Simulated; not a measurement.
# Dy3Pd9, a composed functional: a self-consistent calculation at fixed positions

Program: an electronic-structure code (development build), plane waves with its own PAW datasets. The cell is a slab in vacuum. It was generated, and needn't be a real material.

## Input

Lengths are in Å, energies in eV and positions fractional. Keys for the starting density, mixing and convergence are left out.

```yaml
crystal:
  lattice:
    - [4.070055, 0.0, 0.0]
    - [0.01308, 4.096725, 0.0]
    - [0.0, 0.0, 22.645287]
  atoms:
    - { symbol: Dy, position: [0.986391, 0.00279, 0.137437] }
    - { symbol: Dy, position: [0.019448, 0.985271, 0.314695] }
    - { symbol: Dy, position: [0.002005, 0.988946, 0.49171] }
    - { symbol: Pd, position: [0.013666, 0.491196, 0.046601] }
    - { symbol: Pd, position: [0.001961, 0.504253, 0.224619] }
    - { symbol: Pd, position: [0.013899, 0.47625, 0.405401] }
    - { symbol: Pd, position: [0.502996, 0.01067, 0.044877] }
    - { symbol: Pd, position: [0.522206, 0.9935, 0.221881] }
    - { symbol: Pd, position: [0.51022, 0.979342, 0.401046] }
    - { symbol: Pd, position: [0.513133, 0.486488, 0.139518] }
    - { symbol: Pd, position: [0.498857, 0.511233, 0.311621] }
    - { symbol: Pd, position: [0.525005, 0.505154, 0.492701] }
kpoints:
  mp_grid: { grid: [5, 5, 1], shift: [0.0, 0.5, 0.0] }
magnetization:
  spin_polarized: false
scf:
  occupations: { method: fermi_dirac }
  lower_state_search: standard
hamiltonian:
  pseudopotentials: { kind: paw }
  xc: { exchange: r2scan, correlation: pbesol }
basis:
  ecutwfc: 500
```

## Result

- Free energy: -94826.4975 eV per cell, -7902.2081 eV per atom (its zero depends on the PAW datasets)
- Energy extrapolated to zero smearing: -94826.0287 eV per cell
- Valence electrons: 222
- k-points at the start of the run: 13
- Spin: not polarised

Electrons near each atom are the smooth valence density's integral over a sphere (radii in Å: Dy 1.40, Pd 1.40). The spheres may overlap, only waves up to 11 Å⁻¹ are summed, and the values aren't ionic charges.

| Atom | Electrons |
|---|---|
| Dy 1 | 18.01 |
| Dy 2 | 18.01 |
| Dy 3 | 17.91 |
| Pd 4 | 17.19 |
| Pd 5 | 17.45 |
| Pd 6 | 17.42 |
| Pd 7 | 17.17 |
| Pd 8 | 17.47 |
| Pd 9 | 17.42 |
| Pd 10 | 17.42 |
| Pd 11 | 17.42 |
| Pd 12 | 17.34 |

Long-wave Fourier components of the smooth valence density, as its integral over the cell times exp(-iG·r), in electrons:

| h k l | d, Å | Re | Im |
|---|---|---|---|
| 0 0 1 | 22.645 | -16.9 | -131 |
| 0 0 2 | 11.323 | 13.1 | -4.09 |
| 0 0 3 | 7.548 | -18.2 | -38.5 |
| 0 0 4 | 5.661 | 14.3 | -4.07 |
| 0 0 5 | 4.529 | -13.3 | -18.7 |
| 0 1 0 | 4.097 | 2.72 | 1.40 |
| 1 0 0 | 4.070 | 2.82 | 3.09 |
| 0 1 1 | 4.031 | 1.31 | -6.28 |
| 0 1 -1 | 4.031 | -1.67 | -2.93 |
| 1 0 1 | 4.006 | 0.17 | -1.38 |
| 1 0 -1 | 4.006 | -2.83 | 1.42 |
| 0 1 2 | 3.852 | -3.23 | -1.96 |
| 0 1 -2 | 3.852 | 4.00 | -2.84 |
| 1 0 2 | 3.830 | 5.16 | 0.58 |

This state isn't known to be the ground state.
